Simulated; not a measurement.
# Si2Y, r2SCAN: a self-consistent calculation at fixed positions

Program: an electronic-structure code (development build), plane waves with its own PAW datasets. The cell is a known structure type with other elements put in, at an estimated volume. It was generated, and needn't be a real material.

## Input

Lengths are in Å, energies in eV and positions fractional. Keys for the starting density, mixing and convergence are left out.

```yaml
crystal:
  lattice:
    - [2.043996, 3.540302, 0.0]
    - [-2.043996, 3.540302, 0.0]
    - [0.0, 0.0, 3.991884]
  atoms:
    - { symbol: Si, position: [0.3333, 0.3334, 0.5] }
    - { symbol: Si, position: [0.6666, 0.6667, 0.5] }
    - { symbol: "Y", position: [0.0, 0.0, 0.0] }
kpoints:
  mp_grid: { grid: [5, 5, 5], shift: [0.0, 0.0, 0.0] }
magnetization:
  spin_polarized: false
scf:
  occupations: { method: fermi_dirac }
  lower_state_search: "off"
hamiltonian:
  pseudopotentials: { kind: paw }
  xc: r2scan
basis:
  ecutwfc: 500
```

## Result

- Free energy: -5139.6198 eV per cell, -1713.2066 eV per atom (its zero depends on the PAW datasets)
- Energy extrapolated to zero smearing: -5139.6051 eV per cell
- Valence electrons: 19
- k-points at the start of the run: 27
- Spin: not polarised

Electrons near each atom are the smooth valence density's integral over a sphere (radii in Å: Si 1.40, Y 1.40). The spheres may overlap, only waves up to 11 Å⁻¹ are summed, and the values aren't ionic charges.

| Atom | Electrons |
|---|---|
| Si 1 | 3.61 |
| Si 2 | 3.61 |
| Y 3 | 8.88 |

Long-wave Fourier components of the smooth valence density, as its integral over the cell times exp(-iG·r), in electrons:

| h k l | d, Å | Re | Im |
|---|---|---|---|
| 0 0 1 | 3.992 | 2.98 | 0.00 |
| 0 1 0 | 3.540 | 4.59 | 0.00 |
| 1 0 0 | 3.540 | 4.59 | 0.00 |
| 1 1 0 | 3.540 | 4.59 | 0.00 |
| 0 1 1 | 2.649 | 5.11 | 0.00 |
| 0 1 -1 | 2.649 | 5.11 | 0.00 |
| 1 0 1 | 2.649 | 5.11 | 0.00 |
| 1 0 -1 | 2.649 | 5.11 | 0.00 |
| 1 1 1 | 2.649 | 5.11 | 0.00 |
| 1 1 -1 | 2.649 | 5.11 | 0.00 |
| 1 -1 0 | 2.044 | 3.06 | 0.00 |
| 1 2 0 | 2.044 | 3.06 | 0.00 |
| 2 1 0 | 2.044 | 3.06 | 0.00 |
| 0 0 2 | 1.996 | 2.79 | 0.00 |

This state isn't known to be the ground state.
